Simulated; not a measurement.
# W6Sn2, a composed functional: a self-consistent calculation at fixed positions

Program: an electronic-structure code (development build), plane waves with its own PAW datasets. The cell is a known structure type with other elements put in, then strained and with its atoms displaced. It was generated, and needn't be a real material.

## Input

Lengths are in Å, energies in eV and positions fractional. Keys for the starting density, mixing and convergence are left out.

```yaml
crystal:
  lattice:
    - [5.124543, 0.041695, -0.008941]
    - [0.041695, 5.131744, 0.003761]
    - [-0.008941, 0.003761, 5.046331]
  atoms:
    - { symbol: W, position: [0.220465, 0.061008, 0.560368] }
    - { symbol: W, position: [0.518473, 0.815318, 0.068294] }
    - { symbol: W, position: [0.718918, 0.023601, 0.55635] }
    - { symbol: W, position: [0.48307, 0.293403, 0.965217] }
    - { symbol: W, position: [0.014945, 0.527724, 0.726018] }
    - { symbol: W, position: [0.022544, 0.467619, 0.232892] }
    - { symbol: Sn, position: [0.97021, 0.995029, 0.033852] }
    - { symbol: Sn, position: [0.517357, 0.462203, 0.480842] }
kpoints:
  mp_grid: { grid: [2, 2, 2], shift: [0, 0, 0] }
magnetization:
  spin_polarized: false
scf:
  occupations: { method: fermi_dirac, width: 0.0197 }
hamiltonian:
  pseudopotentials: { kind: paw }
  xc: { preset: r2scan0, exx: 0.095 }
basis:
  ecutwfc: 500
```

## Result

The hybrid ran on the mesh above. Its free energy and density were then corrected to a 4×4×4 mesh, by adding the change that an r2SCAN run showed between the two meshes.

- Free energy: -74444.2293 eV per cell, -9305.5287 eV per atom (its zero depends on the PAW datasets)
- Valence electrons: 112
- k-points at the start of the run: 8
- Spin: not polarised

Electrons near each atom are the smooth valence density's integral over a sphere (radii in Å: W 1.40, Sn 1.40). The spheres may overlap, only waves up to 11 Å⁻¹ are summed, and the values aren't ionic charges.

| Atom | Electrons |
|---|---|
| W 1 | 12.77 |
| W 2 | 12.63 |
| W 3 | 12.79 |
| W 4 | 12.76 |
| W 5 | 12.64 |
| W 6 | 12.71 |
| Sn 7 | 12.85 |
| Sn 8 | 12.94 |

Long-wave Fourier components of the smooth valence density, as its integral over the cell times exp(-iG·r), in electrons:

| h k l | d, Å | Re | Im |
|---|---|---|---|
| 0 1 0 | 5.131 | 1.25 | -8.94 |
| 1 0 0 | 5.124 | -0.28 | 0.81 |
| 0 0 1 | 5.046 | -0.44 | 1.92 |
| 1 1 0 | 3.656 | -4.20 | 6.38 |
| 1 0 -1 | 3.602 | 0.51 | -0.25 |
| 0 1 1 | 3.601 | 7.16 | 8.68 |
| 1 -1 0 | 3.597 | 3.47 | 1.79 |
| 0 1 -1 | 3.595 | 0.25 | 2.22 |
| 1 0 1 | 3.589 | 2.37 | 1.53 |
| 1 1 -1 | 2.962 | 5.44 | 2.67 |
| 1 1 1 | 2.958 | -6.40 | 0.27 |
| 1 -1 -1 | 2.934 | -7.15 | 4.20 |
| 1 -1 1 | 2.924 | 7.13 | 2.39 |
| 0 2 0 | 2.566 | 25.3 | 5.53 |

This state isn't known to be the ground state.
